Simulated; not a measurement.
# O4CaBiLi2, PBE with spin-orbit coupling: a self-consistent calculation at fixed positions

Program: an electronic-structure code (development build), plane waves with its own PAW datasets. The cell is a known structure type with other elements put in, then strained and with its atoms displaced. It was generated, and needn't be a real material.

## Input

Lengths are in Å, energies in eV and positions fractional. Keys for the starting density, mixing and convergence are left out.

```yaml
crystal:
  lattice:
    - [-2.703235, 2.636587, 3.429252]
    - [2.671207, -2.686131, 3.442907]
    - [2.789239, 2.772135, -3.467873]
  atoms:
    - { symbol: O, position: [0.346372, 0.336848, 0.392541] }
    - { symbol: O, position: [0.653013, 0.049226, 0.004233] }
    - { symbol: O, position: [0.94301, 0.964684, 0.614032] }
    - { symbol: O, position: [0.053231, 0.653709, 0.996082] }
    - { symbol: Ca, position: [0.503738, 0.504359, 0.003497] }
    - { symbol: Bi, position: [0.99918, 0.991564, 0.998663] }
    - { symbol: Li, position: [0.745241, 0.248847, 0.497317] }
    - { symbol: Li, position: [0.250065, 0.749628, 0.493978] }
kpoints:
  mp_grid: { grid: [4, 4, 5], shift: [0.0, 0.0, 0.5] }
magnetization:
  noncollinear: true
  spin_orbit: true
scf:
  occupations: { method: methfessel_paxton, width: 0.0333 }
hamiltonian:
  pseudopotentials: { kind: paw_fr }
  xc: pbe
basis:
  ecutwfc: 420
```

## Result

- Free energy: -16933.5436 eV per cell, -2116.6929 eV per atom (its zero depends on the PAW datasets)
- Energy extrapolated to zero smearing: -16933.5436 eV per cell
- Valence electrons: 55
- k-points at the start of the run: 42
- Spin: spinor wavefunctions, with every site's spin moment under 0.01 μB

Electrons near each atom are the smooth valence density's integral over a sphere (radii in Å: O 0.95, Ca 1.40, Bi 1.40, Li 1.40). The spheres may overlap, only waves up to 11 Å⁻¹ are summed, and the values aren't ionic charges.

| Atom | Electrons |
|---|---|
| O 1 | 5.81 |
| O 2 | 5.81 |
| O 3 | 5.80 |
| O 4 | 5.87 |
| Ca 5 | 8.38 |
| Bi 6 | 14.69 |
| Li 7 | 3.31 |
| Li 8 | 3.05 |

Long-wave Fourier components of the smooth valence density, as its integral over the cell times exp(-iG·r), in electrons:

| h k l | d, Å | Re | Im |
|---|---|---|---|
| 1 0 -1 | 4.293 | 7.86 | -0.80 |
| 0 1 -1 | 4.278 | 7.33 | 1.01 |
| 0 1 0 | 4.255 | 7.81 | 0.09 |
| 1 0 0 | 4.220 | 7.15 | 0.34 |
| 0 0 1 | 3.903 | 14.7 | -0.02 |
| 1 -1 0 | 3.782 | 14.0 | 0.02 |
| 1 1 -1 | 3.436 | 5.64 | 0.21 |
| 1 -1 -1 | 2.729 | 2.78 | -0.61 |
| 1 -1 1 | 2.703 | 1.93 | -0.28 |
| 1 1 -2 | 2.600 | 14.3 | 14.2 |
| 1 1 0 | 2.558 | 14.3 | 13.9 |
| 0 2 -1 | 2.548 | 14.2 | -13.2 |
| 2 0 -1 | 2.538 | 14.8 | -14.3 |
| 1 0 -2 | 2.333 | -1.83 | 6.36 |

This state isn't known to be the ground state.
